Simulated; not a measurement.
# W4Sn4, PBE: a self-consistent calculation at fixed positions

Program: an electronic-structure code (development build), plane waves with its own PAW datasets. The cell is a known structure type with other elements put in, then strained and with its atoms displaced. It was generated, and needn't be a real material.

## Input

Lengths are in Å, energies in eV and positions fractional. Keys for the starting density, mixing and convergence are left out.

```yaml
crystal:
  lattice:
    - [0.012859, 3.755996, 0.118837]
    - [3.840733, 0.012859, -0.011062]
    - [1.956858, 1.561488, -10.516504]
  atoms:
    - { symbol: W, position: [0.151525, 0.210634, 0.608531], spin: 1, spin_axis: [1.0, 0.0, 0.0] }
    - { symbol: W, position: [0.955847, 0.462917, 0.10833], spin: 1, spin_axis: [-0.5, 0.86602, 0.0] }
    - { symbol: W, position: [0.537374, 0.071361, 0.894729], spin: 1, spin_axis: [-0.49999, -0.86603, 0.0] }
    - { symbol: W, position: [0.802987, 0.771527, 0.399452], spin: 1, spin_axis: [1.0, 1.0e-05, 0.0] }
    - { symbol: Sn, position: [0.313498, 0.352268, 0.293134] }
    - { symbol: Sn, position: [0.123217, 0.581056, 0.807169] }
    - { symbol: Sn, position: [0.390521, 0.895198, 0.21276] }
    - { symbol: Sn, position: [0.670772, 0.669455, 0.70668] }
kpoints:
  mp_grid: { grid: [5, 5, 2], shift: [0.5, 0.0, 0.5] }
magnetization:
  noncollinear: true
  spin_orbit: false
scf:
  occupations: { method: fermi_dirac, width: 0.0614 }
hamiltonian:
  pseudopotentials: { kind: paw }
  xc: pbe
basis:
  ecutwfc: 420
```

## Result

- Free energy: -65608.6612 eV per cell, -8201.0826 eV per atom (its zero depends on the PAW datasets)
- Energy extrapolated to zero smearing: -65608.6035 eV per cell
- Valence electrons: 112
- k-points at the start of the run: 25
- Spin: spinor wavefunctions, with every site's spin moment under 0.01 μB

Electrons near each atom are the smooth valence density's integral over a sphere (radii in Å: W 1.40, Sn 1.40). The spheres may overlap, only waves up to 11 Å⁻¹ are summed, and the values aren't ionic charges.

| Atom | Electrons |
|---|---|
| W 1 | 12.24 |
| W 2 | 12.33 |
| W 3 | 12.33 |
| W 4 | 12.28 |
| Sn 5 | 13.60 |
| Sn 6 | 13.42 |
| Sn 7 | 13.56 |
| Sn 8 | 13.40 |

Long-wave Fourier components of the smooth valence density, as its integral over the cell times exp(-iG·r), in electrons:

| h k l | d, Å | Re | Im |
|---|---|---|---|
| 0 0 1 | 10.555 | 0.40 | -0.16 |
| 0 0 2 | 5.277 | -27.6 | 1.97 |
| 0 1 1 | 3.783 | -3.70 | -5.29 |
| 0 1 0 | 3.775 | -8.50 | 5.45 |
| 1 0 0 | 3.733 | -0.69 | -7.47 |
| 1 0 1 | 3.654 | -9.97 | 2.11 |
| 0 0 3 | 3.518 | -1.38 | 2.42 |
| 1 0 -1 | 3.399 | 2.69 | -4.66 |
| 0 1 2 | 3.380 | 2.05 | -3.81 |
| 0 1 -1 | 3.363 | 0.91 | 0.79 |
| 1 0 2 | 3.228 | 5.56 | 2.08 |
| 1 0 -2 | 2.895 | 11.2 | 18.9 |
| 0 1 3 | 2.850 | 18.3 | 14.7 |
| 0 1 -2 | 2.833 | 12.8 | -12.0 |

This state isn't known to be the ground state.
